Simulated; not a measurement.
# Sm2Au6, r2SCAN: a self-consistent calculation at fixed positions

Program: an electronic-structure code (development build), plane waves with its own PAW datasets. The cell matches entry 1510513 of the Crystallography Open Database, at 0.987 times its volume per atom.

## Input

Lengths are in Å, energies in eV and positions fractional. Keys for the starting density, mixing and convergence are left out.

```yaml
crystal:
  lattice:
    - [6.36914052, 0.0, 0.0]
    - [0.0, 4.94437265, 0.0]
    - [0.0, 0.0, 5.04592843]
  atoms:
    - { symbol: Sm, position: [0.0, 0.0, 0.655], spin: 5.0 }
    - { symbol: Sm, position: [0.5, 0.5, 0.345], spin: -5.0 }
    - { symbol: Au, position: [0.0, 0.5, 0.345] }
    - { symbol: Au, position: [0.5, 0.0, 0.655] }
    - { symbol: Au, position: [0.25, 0.0, 0.155] }
    - { symbol: Au, position: [0.75, 0.0, 0.155] }
    - { symbol: Au, position: [0.75, 0.5, 0.845] }
    - { symbol: Au, position: [0.25, 0.5, 0.845] }
kpoints:
  mp_grid: { grid: [3, 4, 4], shift: [0.0, 0.5, 0.5] }
magnetization:
  spin_polarized: true
scf:
  occupations: { method: gaussian, width: 0.2123 }
hamiltonian:
  pseudopotentials: { kind: paw }
  xc: r2scan
basis:
  ecutwfc: 500
```

## Result

- Free energy: -95502.1643 eV per cell, -11937.7705 eV per atom (its zero depends on the PAW datasets)
- Energy extrapolated to zero smearing: -95502.0866 eV per cell
- Valence electrons: 146
- k-points at the start of the run: 24 (the crystal's symmetry wasn't imposed)
- Spin: collinear
- Total spin moment of the cell: about 0.0 μB

Electrons near each atom are the smooth valence density's integral over a sphere (radii in Å: Sm 1.40, Au 1.40). The spheres may overlap, only waves up to 11 Å⁻¹ are summed, and the values aren't ionic charges. The spin moments are the program's own, from other spheres that don't overlap.

| Atom | Electrons | Spin moment, μB |
|---|---|---|
| Sm 1 | 13.80 | 5.39 |
| Sm 2 | 13.80 | -5.39 |
| Au 3 | 17.91 | 0.01 |
| Au 4 | 17.91 | -0.01 |
| Au 5 | 17.93 | 0.00 |
| Au 6 | 17.93 | 0.00 |
| Au 7 | 17.93 | 0.00 |
| Au 8 | 17.93 | 0.00 |

Long-wave Fourier components of the smooth valence density, as its integral over the cell times exp(-iG·r), in electrons:

| h k l | d, Å | Re | Im |
|---|---|---|---|
| 0 0 1 | 5.046 | 3.82 | 0.00 |
| 1 0 1 | 3.955 | 0.00 | -5.63 |
| 1 0 -1 | 3.955 | 0.00 | 5.64 |
| 1 1 0 | 3.906 | -6.79 | 0.00 |
| 1 -1 0 | 3.906 | -6.79 | 0.00 |
| 0 1 1 | 3.532 | 0.00 | -5.62 |
| 0 1 -1 | 3.532 | 0.00 | 5.62 |
| 2 0 0 | 3.185 | -6.31 | 0.00 |
| 1 1 1 | 3.088 | 3.57 | 0.00 |
| 1 1 -1 | 3.088 | 3.57 | 0.00 |
| 1 -1 1 | 3.088 | 3.57 | 0.00 |
| 1 -1 -1 | 3.088 | 3.57 | 0.00 |
| 2 0 1 | 2.693 | -44.4 | 0.00 |
| 2 0 -1 | 2.693 | -44.4 | 0.00 |

This state isn't known to be the ground state. An open f shell has many self-consistent states, and a run often ends in a higher one.
